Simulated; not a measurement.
# Ga2Ge2Ba2, r2SCAN: a self-consistent calculation at fixed positions

Program: an electronic-structure code (development build), plane waves with its own PAW datasets. The cell is a known structure type with other elements put in, at an estimated volume. It was generated, and needn't be a real material.

## Input

Lengths are in Å, energies in eV and positions fractional. Keys for the starting density, mixing and convergence are left out.

```yaml
crystal:
  lattice:
    - [4.775826, 0.0, 0.0]
    - [-2.387913, 4.135991, 0.0]
    - [0.0, 0.0, 7.759145]
  atoms:
    - { symbol: Ga, position: [0.3333, 0.6667, 0.059] }
    - { symbol: Ga, position: [0.6666, 0.3333, 0.559] }
    - { symbol: Ge, position: [0.3333, 0.6667, 0.444] }
    - { symbol: Ge, position: [0.6666, 0.3333, 0.944] }
    - { symbol: Ba, position: [0.0, 0.0, 0.247] }
    - { symbol: Ba, position: [0.0, 0.0, 0.747] }
kpoints:
  mp_grid: { grid: [4, 4, 3], shift: [0.0, 0.0, 0.0] }
magnetization:
  spin_polarized: false
scf:
  occupations: { method: methfessel_paxton, width: 0.0499 }
  lower_state_search: "off"
hamiltonian:
  pseudopotentials: { kind: paw }
  xc: r2scan
basis:
  ecutwfc: 500
```

## Result

- Free energy: -28117.1530 eV per cell, -4686.1922 eV per atom (its zero depends on the PAW datasets)
- Energy extrapolated to zero smearing: -28117.1521 eV per cell
- Valence electrons: 74
- k-points at the start of the run: 17
- Spin: not polarised

Electrons near each atom are the smooth valence density's integral over a sphere (radii in Å: Ga 1.40, Ge 1.40, Ba 1.40). The spheres may overlap, only waves up to 11 Å⁻¹ are summed, and the values aren't ionic charges.

| Atom | Electrons |
|---|---|
| Ga 1 | 11.94 |
| Ga 2 | 11.94 |
| Ge 3 | 12.86 |
| Ge 4 | 12.86 |
| Ba 5 | 7.52 |
| Ba 6 | 7.52 |

Long-wave Fourier components of the smooth valence density, as the integral over the cell of the density times exp(-iG·r), in electrons:

| h k l | d, Å | Re | Im |
|---|---|---|---|
| 0 1 0 | 4.136 | -11.1 | 0.00 |
| 1 0 0 | 4.136 | -11.1 | -0.01 |
| 1 -1 0 | 4.136 | -11.1 | -0.01 |
| 0 0 2 | 3.880 | 21.9 | -0.01 |
| 0 1 1 | 3.650 | 12.8 | -1.30 |
| 0 1 -1 | 3.650 | -12.8 | -1.30 |
| 1 0 1 | 3.650 | -12.8 | 1.30 |
| 1 0 -1 | 3.650 | 12.8 | 1.31 |
| 1 -1 1 | 3.650 | 12.8 | -1.30 |
| 1 -1 -1 | 3.650 | -12.8 | -1.31 |
| 0 1 2 | 2.830 | -19.6 | -0.33 |
| 0 1 -2 | 2.830 | -19.6 | 0.33 |
| 1 0 2 | 2.830 | -19.7 | -0.34 |
| 1 0 -2 | 2.830 | -19.7 | 0.33 |

This state isn't known to be the ground state.
